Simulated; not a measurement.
# Ir3ScB, a composed functional: a self-consistent calculation at fixed positions

Program: an electronic-structure code (development build), plane waves with its own PAW datasets. The cell is strained, with displaced atoms. It was generated, and needn't be a real material.

## Input

Lengths are in Å, energies in eV and positions fractional. Keys for the starting density, mixing and convergence are left out.

```yaml
crystal:
  lattice:
    - [3.873734, -0.041776, 0.030573]
    - [-0.041776, 4.081306, -0.027941]
    - [0.030573, -0.027941, 3.959389]
  atoms:
    - { symbol: Ir, position: [0.015377, 0.495847, 0.507497] }
    - { symbol: Ir, position: [0.508326, 0.973558, 0.474495] }
    - { symbol: Ir, position: [0.502195, 0.489648, 0.988887] }
    - { symbol: Sc, position: [0.00323, 0.007051, 0.016006] }
    - { symbol: B, position: [0.497916, 0.49498, 0.491992] }
kpoints:
  mp_grid: { grid: [5, 5, 5], shift: [0.0, 0.0, 0.0] }
magnetization:
  spin_polarized: false
scf:
  occupations: { method: tetrahedron }
  lower_state_search: "off"
hamiltonian:
  pseudopotentials: { kind: paw }
  xc: { exchange: rpbe, correlation: lyp }
basis:
  ecutwfc: 420
```

## Result

- Free energy: -38102.8087 eV per cell, -7620.5617 eV per atom (its zero depends on the PAW datasets)
- Valence electrons: 65
- k-points at the start of the run: 63
- Spin: not polarised

Electrons near each atom are the smooth valence density's integral over a sphere (radii in Å: Ir 1.40, Sc 1.40, B 1.15). The spheres may overlap, only waves up to 11 Å⁻¹ are summed, and the values aren't ionic charges.

| Atom | Electrons |
|---|---|
| Ir 1 | 16.70 |
| Ir 2 | 16.52 |
| Ir 3 | 16.61 |
| Sc 4 | 9.97 |
| B 5 | 4.60 |

Long-wave Fourier components of the smooth valence density, as its integral over the cell times exp(-iG·r), in electrons:

| h k l | d, Å | Re | Im |
|---|---|---|---|
| 0 1 0 | 4.080 | -6.78 | 0.53 |
| 0 0 1 | 3.959 | -6.38 | -1.42 |
| 1 0 0 | 3.873 | -6.42 | -0.57 |
| 0 1 -1 | 2.861 | -2.16 | 1.00 |
| 1 -1 0 | 2.839 | -1.84 | 2.63 |
| 0 1 1 | 2.822 | -1.58 | -5.30 |
| 1 0 1 | 2.790 | -2.06 | 1.18 |
| 1 1 0 | 2.780 | -2.01 | -0.25 |
| 1 0 -1 | 2.747 | -2.22 | -0.25 |
| 1 -1 1 | 2.330 | 25.9 | -2.18 |
| 1 -1 -1 | 2.284 | 24.6 | -3.61 |
| 1 1 1 | 2.277 | 24.7 | 1.08 |
| 1 1 -1 | 2.273 | 25.1 | -0.45 |
| 0 2 0 | 2.040 | 22.1 | 2.69 |

This state isn't known to be the ground state.
